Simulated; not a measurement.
# EuN3H9, a composed functional: a self-consistent calculation at fixed positions

Program: an electronic-structure code (development build), plane waves with its own PAW datasets. The system is an isolated atom, molecule or cluster in a periodic box.

## Input

Lengths are in Å, energies in eV and positions fractional. Keys for the starting density, mixing and convergence are left out.

```yaml
crystal:
  lattice:
    - [12.882202, 0.0, 0.0]
    - [0.0, 15.414321, 0.0]
    - [0.0, 0.0, 14.800222]
  atoms:
    - { symbol: Eu, position: [0.522288105, 0.515593638, 0.533142451], spin: 7 }
    - { symbol: "N", position: [0.585368759, 0.644821442, 0.634444821] }
    - { symbol: H, position: [0.516546859, 0.668914206, 0.677337869] }
    - { symbol: H, position: [0.634020166, 0.621978338, 0.681448955] }
    - { symbol: H, position: [0.60917435, 0.694139865, 0.603181674] }
    - { symbol: "N", position: [0.448508862, 0.556359583, 0.360994693] }
    - { symbol: H, position: [0.365979834, 0.560203812, 0.363925745] }
    - { symbol: H, position: [0.474713843, 0.607028785, 0.336756607] }
    - { symbol: H, position: [0.466485227, 0.503390762, 0.318551045] }
    - { symbol: "N", position: [0.532493855, 0.352363402, 0.585068537] }
    - { symbol: H, position: [0.457646465, 0.330680962, 0.614025649] }
    - { symbol: H, position: [0.544208001, 0.305860135, 0.533417009] }
    - { symbol: H, position: [0.590513052, 0.340157305, 0.626379933] }
kpoints:
  mp_grid: { grid: [1, 1, 1], shift: [0.0, 0.0, 0.0] }
magnetization:
  spin_polarized: true
scf:
  occupations: { method: methfessel_paxton, width: 0.0222 }
hamiltonian:
  pseudopotentials: { kind: paw }
  xc: { exchange: r2scan, correlation: pbe }
total_charge: 1
basis:
  ecutwfc: 500
```

## Result

- Free energy: -10077.1748 eV per cell, -775.1673 eV per atom (its zero depends on the PAW datasets)
- Energy extrapolated to zero smearing: -10077.1748 eV per cell
- Valence electrons: 40
- k-points at the start of the run: 1
- Spin: collinear
- Total spin moment of the cell: about 8.0 μB

Electrons near each atom are the smooth valence density's integral over a sphere (radii in Å: Eu 1.40, N 1.02, H 0.66). The spheres may overlap, only waves up to 11 Å⁻¹ are summed, and the values aren't ionic charges. The spin moments are the program's own, from other spheres that don't overlap.

| Atom | Electrons | Spin moment, μB |
|---|---|---|
| Eu 1 | 14.83 | 6.93 |
| N 2 | 5.48 | 0.00 |
| H 3 | 0.75 | 0.00 |
| H 4 | 0.99 | 0.00 |
| H 5 | 1.11 | 0.00 |
| N 6 | 5.51 | 0.00 |
| H 7 | 0.87 | 0.00 |
| H 8 | 1.16 | 0.00 |
| H 9 | 0.89 | 0.00 |
| N 10 | 5.42 | 0.00 |
| H 11 | 0.81 | 0.00 |
| H 12 | 0.89 | 0.00 |
| H 13 | 1.03 | 0.00 |

Long-wave Fourier components of the smooth valence density, as its integral over the cell times exp(-iG·r), in electrons:

| h k l | d, Å | Re | Im |
|---|---|---|---|
| 0 1 0 | 15.414 | -32.1 | 4.05 |
| 0 0 1 | 14.800 | -31.8 | 7.11 |
| 1 0 0 | 12.882 | -36.6 | 4.99 |
| 0 1 1 | 10.676 | 26.2 | -5.02 |
| 0 1 -1 | 10.676 | 25.7 | 1.65 |
| 1 1 0 | 9.885 | 28.4 | -5.93 |
| 1 -1 0 | 9.885 | 30.7 | 0.17 |
| 1 0 1 | 9.717 | 23.5 | -10.5 |
| 1 0 -1 | 9.717 | 35.3 | 2.02 |
| 1 1 1 | 8.220 | -20.0 | 4.45 |
| 1 1 -1 | 8.220 | -27.2 | 3.18 |
| 1 -1 1 | 8.220 | -19.8 | 6.90 |
| 1 -1 -1 | 8.220 | -29.6 | -3.67 |
| 0 2 0 | 7.707 | 15.4 | -7.68 |

This state isn't known to be the ground state.
